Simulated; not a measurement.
# Ir4Cm2, LDA +U: a self-consistent calculation at fixed positions

Program: an electronic-structure code (development build), plane waves with its own PAW datasets. The cell is strained, with displaced atoms. It was generated, and needn't be a real material.

## Input

Lengths are in Å, energies in eV and positions fractional. Keys for the starting density, mixing and convergence are left out.

```yaml
crystal:
  lattice:
    - [0.096297, 3.891248, 3.860075]
    - [3.790982, 0.028165, 3.928207]
    - [3.810803, 3.979201, 0.008344]
  atoms:
    - { symbol: Ir, position: [0.569722, 0.638961, 0.643052] }
    - { symbol: Ir, position: [0.075765, 0.641465, 0.646294] }
    - { symbol: Ir, position: [0.620467, 0.653239, 0.101578] }
    - { symbol: Ir, position: [0.619641, 0.137286, 0.580003] }
    - { symbol: Cm, position: [0.042932, 0.976628, 0.965161] }
    - { symbol: Cm, position: [0.196651, 0.239837, 0.309212] }
kpoints:
  mp_grid: { grid: [4, 4, 4], shift: [0.0, 0.0, 0.0] }
magnetization:
  spin_polarized: false
scf:
  occupations: { method: tetrahedron }
hamiltonian:
  pseudopotentials: { kind: paw }
  xc: lda
  hubbard:
    projectors: all-electron-ortho-atomic
    sites:
      - { species: Cm, l: f, u_eff: 6.52 }
      - { species: Ir, l: d, u_eff: 1.15 }
basis:
  ecutwfc: 420
```

## Result

- Free energy: -78200.4104 eV per cell, -13033.4017 eV per atom (its zero depends on the PAW datasets)
- Valence electrons: 104
- k-points at the start of the run: 36
- Spin: not polarised

Electrons near each atom are the smooth valence density's integral over a sphere (radii in Å: Ir 1.40, Cm 1.40). The spheres may overlap, only waves up to 11 Å⁻¹ are summed, and the values aren't ionic charges.

| Atom | Electrons |
|---|---|
| Ir 1 | 16.07 |
| Ir 2 | 16.13 |
| Ir 3 | 16.05 |
| Ir 4 | 16.03 |
| Cm 5 | 15.74 |
| Cm 6 | 15.68 |

Eigenvalues of the Hubbard occupation matrices (for one spin):

- Ir 1 5d: 0.72 0.73 0.81 0.83 0.86
- Ir 2 5d: 0.72 0.73 0.80 0.83 0.85
- Ir 3 5d: 0.71 0.72 0.79 0.84 0.89
- Ir 4 5d: 0.72 0.73 0.79 0.84 0.86
- Cm 5 5f: 0.01 0.01 0.01 0.93 0.95 0.97 0.97
- Cm 6 5f: 0.01 0.01 0.01 0.94 0.96 0.97 0.97

Long-wave Fourier components of the smooth valence density, as its integral over the cell times exp(-iG·r), in electrons:

| h k l | d, Å | Re | Im |
|---|---|---|---|
| 1 1 1 | 4.501 | -4.15 | -5.49 |
| 0 0 1 | 4.485 | -9.12 | 9.90 |
| 0 1 0 | 4.455 | -1.79 | 9.90 |
| 1 0 0 | 4.351 | -2.40 | 1.63 |
| 1 0 1 | 3.919 | 2.38 | 0.39 |
| 1 1 0 | 3.889 | 0.23 | -5.96 |
| 0 1 1 | 3.751 | -7.53 | 8.15 |
| 0 1 -1 | 2.783 | 18.0 | 9.86 |
| 1 1 2 | 2.752 | 15.4 | 2.04 |
| 2 1 1 | 2.739 | 18.2 | -3.44 |
| 1 2 1 | 2.728 | 17.0 | -0.96 |
| 1 0 -1 | 2.673 | 13.5 | 0.56 |
| 1 -1 0 | 2.670 | 15.6 | -0.22 |
| 1 0 2 | 2.378 | 14.5 | 22.6 |

This state isn't known to be the ground state.
